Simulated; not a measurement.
# Nb4Hf6Ga6, r2SCAN: a self-consistent calculation at fixed positions

Program: an electronic-structure code (development build), plane waves with its own PAW datasets. The cell is a slab in vacuum. It was generated, and needn't be a real material.

## Input

Lengths are in Å, energies in eV and positions fractional. Keys for the starting density, mixing and convergence are left out.

```yaml
crystal:
  lattice:
    - [7.952819, 0.0, 0.0]
    - [4.002258, -6.998451, 0.0]
    - [0.0, 0.0, 17.541417]
  atoms:
    - { symbol: Nb, position: [0.340647, 0.328155, 0.116239] }
    - { symbol: Nb, position: [0.663154, 0.661107, 0.274089] }
    - { symbol: Nb, position: [0.665661, 0.669364, 0.11545] }
    - { symbol: Nb, position: [0.335033, 0.324929, 0.276381] }
    - { symbol: Hf, position: [0.761446, 0.231204, 0.194837] }
    - { symbol: Hf, position: [0.011241, 0.235416, 0.038393] }
    - { symbol: Hf, position: [0.240001, 0.000446, 0.191586] }
    - { symbol: Hf, position: [0.238033, 0.757358, 0.036514] }
    - { symbol: Hf, position: [0.005676, 0.745916, 0.195057] }
    - { symbol: Hf, position: [0.751601, 0.002567, 0.038815] }
    - { symbol: Ga, position: [0.394005, 0.598091, 0.193118] }
    - { symbol: Ga, position: [0.005196, 0.608241, 0.040868] }
    - { symbol: Ga, position: [0.625671, 0.981703, 0.191305] }
    - { symbol: Ga, position: [0.616039, 0.384831, 0.040216] }
    - { symbol: Ga, position: [0.002097, 0.384756, 0.197389] }
    - { symbol: Ga, position: [0.393764, 0.9909, 0.038483] }
kpoints:
  mp_grid: { grid: [3, 3, 1], shift: [0.0, 0.5, 0.0] }
magnetization:
  spin_polarized: false
scf:
  occupations: { method: fermi_dirac }
  lower_state_search: "off"
hamiltonian:
  pseudopotentials: { kind: paw }
  xc: r2scan
basis:
  ecutwfc: 500
```

## Result

- Free energy: -135385.9358 eV per cell, -8461.6210 eV per atom (its zero depends on the PAW datasets)
- Energy extrapolated to zero smearing: -135385.6329 eV per cell
- Valence electrons: 286
- k-points at the start of the run: 5
- Spin: not polarised

Electrons near each atom are the smooth valence density's integral over a sphere (radii in Å: Nb 1.40, Hf 1.40, Ga 1.40). The spheres may overlap, only waves up to 11 Å⁻¹ are summed, and the values aren't ionic charges.

| Atom | Electrons |
|---|---|
| Nb 1 | 11.12 |
| Nb 2 | 11.09 |
| Nb 3 | 11.15 |
| Nb 4 | 11.08 |
| Hf 5 | 23.76 |
| Hf 6 | 23.76 |
| Hf 7 | 23.76 |
| Hf 8 | 23.77 |
| Hf 9 | 23.79 |
| Hf 10 | 23.75 |
| Ga 11 | 12.30 |
| Ga 12 | 12.22 |
| Ga 13 | 12.35 |
| Ga 14 | 12.22 |
| Ga 15 | 12.30 |
| Ga 16 | 12.27 |

Long-wave Fourier components of the smooth valence density, as its integral over the cell times exp(-iG·r), in electrons:

| h k l | d, Å | Re | Im |
|---|---|---|---|
| 0 0 1 | 17.541 | 167 | -178 |
| 0 0 2 | 8.771 | -6.37 | -140 |
| 0 1 0 | 6.998 | 17.9 | -0.13 |
| 1 1 0 | 6.926 | 15.3 | 1.49 |
| 1 0 0 | 6.904 | 17.0 | -1.16 |
| 0 1 1 | 6.500 | 20.2 | -3.88 |
| 0 1 -1 | 6.500 | 21.1 | 4.97 |
| 1 1 1 | 6.442 | 19.0 | -2.92 |
| 1 1 -1 | 6.442 | 16.5 | 4.39 |
| 1 0 1 | 6.424 | 18.4 | -6.93 |
| 1 0 -1 | 6.424 | 17.7 | 4.06 |
| 0 0 3 | 5.847 | -15.9 | -16.5 |
| 0 1 2 | 5.470 | 13.6 | -14.1 |
| 0 1 -2 | 5.470 | 12.8 | 15.2 |

This state isn't known to be the ground state.
